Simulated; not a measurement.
# Si4Al, PBE: a self-consistent calculation at fixed positions

Program: an electronic-structure code (development build), plane waves with its own PAW datasets. The system is an isolated atom, molecule or cluster in a periodic box.

## Input

Lengths are in Å, energies in eV and positions fractional. Keys for the starting density, mixing and convergence are left out.

```yaml
crystal:
  lattice:
    - [13.400368, 0.0, 0.0]
    - [0.0, 13.400368, 0.0]
    - [0.0, 0.0, 13.400368]
  atoms:
    - { symbol: Si, position: [0.499996945, 0.32361862, 0.442450131] }
    - { symbol: Si, position: [0.5, 0.5, 0.695245224] }
    - { symbol: Al, position: [0.5, 0.5, 0.5] }
    - { symbol: Si, position: [0.347244568, 0.588193336, 0.442450131] }
    - { symbol: Si, position: [0.652749322, 0.588193336, 0.442450131] }
kpoints:
  mp_grid: { grid: [1, 1, 1], shift: [0.0, 0.0, 0.0] }
magnetization:
  spin_polarized: true
scf:
  occupations: { method: fermi_dirac, width: 0.0121 }
hamiltonian:
  pseudopotentials: { kind: paw }
  xc: pbe
basis:
  ecutwfc: 420
```

## Result

- Free energy: -3067.7068 eV per cell, -613.5414 eV per atom (its zero depends on the PAW datasets)
- Energy extrapolated to zero smearing: -3067.7068 eV per cell
- Valence electrons: 19
- k-points at the start of the run: 1
- Spin: collinear
- Total spin moment of the cell: about 1.0 μB

Electrons near each atom are the smooth valence density's integral over a sphere (radii in Å: Si 1.40, Al 1.40). The spheres may overlap, only waves up to 11 Å⁻¹ are summed, and the values aren't ionic charges. The spin moments are the program's own, from other spheres that don't overlap.

| Atom | Electrons | Spin moment, μB |
|---|---|---|
| Si 1 | 2.68 | -0.25 |
| Si 2 | 2.64 | 0.39 |
| Al 3 | 2.17 | -0.03 |
| Si 4 | 2.68 | 0.10 |
| Si 5 | 2.68 | 0.10 |

Long-wave Fourier components of the smooth valence density, as its integral over the cell times exp(-iG·r), in electrons:

| h k l | d, Å | Re | Im |
|---|---|---|---|
| 0 0 1 | 13.400 | -14.5 | -0.44 |
| 0 1 0 | 13.400 | -14.5 | 0.58 |
| 1 0 0 | 13.400 | -14.5 | 0.00 |
| 0 1 1 | 9.476 | 10.9 | -1.13 |
| 0 1 -1 | 9.476 | 10.6 | 0.15 |
| 1 0 1 | 9.476 | 10.7 | -0.65 |
| 1 0 -1 | 9.476 | 10.7 | 0.65 |
| 1 1 0 | 9.476 | 11.0 | 1.01 |
| 1 -1 0 | 9.476 | 11.0 | -1.01 |
| 1 1 1 | 7.737 | -7.46 | 0.54 |
| 1 1 -1 | 7.737 | -8.17 | -2.31 |
| 1 -1 1 | 7.737 | -8.17 | 2.31 |
| 1 -1 -1 | 7.737 | -7.46 | -0.54 |
| 0 0 2 | 6.700 | 6.70 | 4.05 |

This state isn't known to be the ground state.
